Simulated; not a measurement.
# BaMg2Li2Si2, r2SCAN: a self-consistent calculation at fixed positions

Program: an electronic-structure code (development build), plane waves with its own PAW datasets. The cell is strained, with displaced atoms. It was generated, and needn't be a real material.

## Input

Lengths are in Å, energies in eV and positions fractional. Keys for the starting density, mixing and convergence are left out.

```yaml
crystal:
  lattice:
    - [2.305596, 4.023618, 0.001063]
    - [-2.320244, 4.032075, -0.004897]
    - [-2.304056, 1.342642, 8.777939]
  atoms:
    - { symbol: Ba, position: [0.004885, 0.961344, 0.008692] }
    - { symbol: Mg, position: [0.885193, 0.29812, 0.595955] }
    - { symbol: Mg, position: [0.122964, 0.732052, 0.394746] }
    - { symbol: Li, position: [0.433483, 0.093381, 0.319342] }
    - { symbol: Li, position: [0.554063, 0.851616, 0.708114] }
    - { symbol: Si, position: [0.743394, 0.461709, 0.278535] }
    - { symbol: Si, position: [0.260416, 0.559125, 0.726511] }
kpoints:
  mp_grid: { grid: [5, 5, 2], shift: [0.0, 0.5, 0.5] }
magnetization:
  spin_polarized: false
scf:
  occupations: { method: fermi_dirac, width: 0.0363 }
  lower_state_search: "off"
hamiltonian:
  pseudopotentials: { kind: paw }
  xc: r2scan
basis:
  ecutwfc: 500
```

## Result

- Free energy: -11507.8690 eV per cell, -1643.9813 eV per atom (its zero depends on the PAW datasets)
- Energy extrapolated to zero smearing: -11507.8689 eV per cell
- Valence electrons: 44
- k-points at the start of the run: 25
- Spin: not polarised

Electrons near each atom are the smooth valence density's integral over a sphere (radii in Å: Ba 1.40, Mg 1.40, Li 1.40, Si 1.40). The spheres may overlap, only waves up to 11 Å⁻¹ are summed, and the values aren't ionic charges.

| Atom | Electrons |
|---|---|
| Ba 1 | 7.34 |
| Mg 2 | 8.89 |
| Mg 3 | 8.92 |
| Li 4 | 2.75 |
| Li 5 | 2.82 |
| Si 6 | 3.19 |
| Si 7 | 3.16 |

Long-wave Fourier components of the smooth valence density, as its integral over the cell times exp(-iG·r), in electrons:

| h k l | d, Å | Re | Im |
|---|---|---|---|
| 0 0 1 | 8.781 | -9.73 | -0.71 |
| 0 0 2 | 4.391 | 2.54 | 0.39 |
| 1 1 0 | 3.982 | 10.8 | -0.88 |
| 0 1 1 | 3.970 | 12.4 | -0.10 |
| 1 0 0 | 3.961 | 12.6 | -0.60 |
| 1 1 1 | 3.851 | 5.23 | 1.40 |
| 0 1 0 | 3.846 | 0.80 | 2.29 |
| 1 0 -1 | 3.830 | 0.86 | 0.62 |
| 1 1 -1 | 3.438 | -6.92 | 2.95 |
| 0 1 2 | 3.426 | -8.00 | 0.78 |
| 1 0 1 | 3.425 | -7.62 | -0.49 |
| 0 1 -1 | 3.199 | 0.35 | 2.18 |
| 1 1 2 | 3.199 | -4.16 | 1.11 |
| 1 0 -2 | 3.186 | 0.33 | 1.21 |

This state isn't known to be the ground state.
